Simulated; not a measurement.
# CdO4C4H4, r2SCAN: a self-consistent calculation at fixed positions

Program: an electronic-structure code (development build), plane waves with its own PAW datasets. The cell is a known structure type with other elements put in, at an estimated volume. It was generated, and needn't be a real material.

## Input

Lengths are in Å, energies in eV and positions fractional. Keys for the starting density, mixing and convergence are left out.

```yaml
crystal:
  lattice:
    - [3.954333, 3.11983, 0.0]
    - [3.954333, -3.11983, 0.0]
    - [2.069849, 0.0, -6.182543]
  atoms:
    - { symbol: Cd, position: [0.9956, 0.0044, 0.0] }
    - { symbol: O, position: [0.8061, 0.2007, 0.7488] }
    - { symbol: O, position: [0.7993, 0.1939, 0.2512] }
    - { symbol: C, position: [0.392, 0.414, 0.5863] }
    - { symbol: C, position: [0.586, 0.608, 0.4137] }
    - { symbol: H, position: [0.231, 0.538, 0.6679] }
    - { symbol: H, position: [0.462, 0.769, 0.3321] }
    - { symbol: H, position: [0.299541, 0.301958, 0.50174] }
    - { symbol: H, position: [0.698042, 0.700459, 0.49826] }
    - { symbol: C, position: [0.5435, 0.1941, 0.7576] }
    - { symbol: C, position: [0.8059, 0.4565, 0.2424] }
    - { symbol: O, position: [0.4096, 0.0128, 0.9029] }
    - { symbol: O, position: [0.9872, 0.5904, 0.0971] }
kpoints:
  mp_grid: { grid: [4, 4, 3], shift: [0.0, 0.0, 0.5] }
magnetization:
  spin_polarized: false
scf:
  occupations: { method: gaussian, width: 0.0207 }
  lower_state_search: "off"
hamiltonian:
  pseudopotentials: { kind: paw }
  xc: r2scan
basis:
  ecutwfc: 500
```

## Result

- Free energy: -11611.1017 eV per cell, -893.1617 eV per atom (its zero depends on the PAW datasets)
- Energy extrapolated to zero smearing: -11611.1017 eV per cell
- Valence electrons: 64
- k-points at the start of the run: 17
- Spin: not polarised

Electrons near each atom are the smooth valence density's integral over a sphere (radii in Å: Cd 1.40, O 0.95, C 1.06, H 0.66). The spheres may overlap, only waves up to 11 Å⁻¹ are summed, and the values aren't ionic charges.

| Atom | Electrons |
|---|---|
| Cd 1 | 19.19 |
| O 2 | 5.93 |
| O 3 | 5.93 |
| C 4 | 4.58 |
| C 5 | 4.58 |
| H 6 | 0.96 |
| H 7 | 0.96 |
| H 8 | 0.84 |
| H 9 | 0.84 |
| C 10 | 5.08 |
| C 11 | 5.08 |
| O 12 | 5.94 |
| O 13 | 5.94 |

Long-wave Fourier components of the smooth valence density, as its integral over the cell times exp(-iG·r), in electrons:

| h k l | d, Å | Re | Im |
|---|---|---|---|
| 0 0 1 | 6.183 | 18.7 | 0.00 |
| 0 1 0 | 4.797 | 12.7 | -10.5 |
| 1 0 0 | 4.797 | 12.7 | 10.5 |
| 0 1 1 | 4.228 | 27.8 | 8.71 |
| 1 0 1 | 4.228 | 27.8 | -8.71 |
| 1 1 1 | 3.783 | 1.32 | 0.00 |
| 1 1 0 | 3.750 | 16.9 | 0.00 |
| 0 1 -1 | 3.464 | 14.2 | -6.44 |
| 1 0 -1 | 3.464 | 14.2 | 6.44 |
| 1 -1 0 | 3.120 | 2.56 | -0.54 |
| 0 0 2 | 3.091 | 6.52 | 0.00 |
| 0 1 2 | 2.878 | 9.68 | 19.2 |
| 1 0 2 | 2.878 | 9.68 | -19.2 |
| 1 1 2 | 2.875 | 10.1 | 0.00 |

This state isn't known to be the ground state.
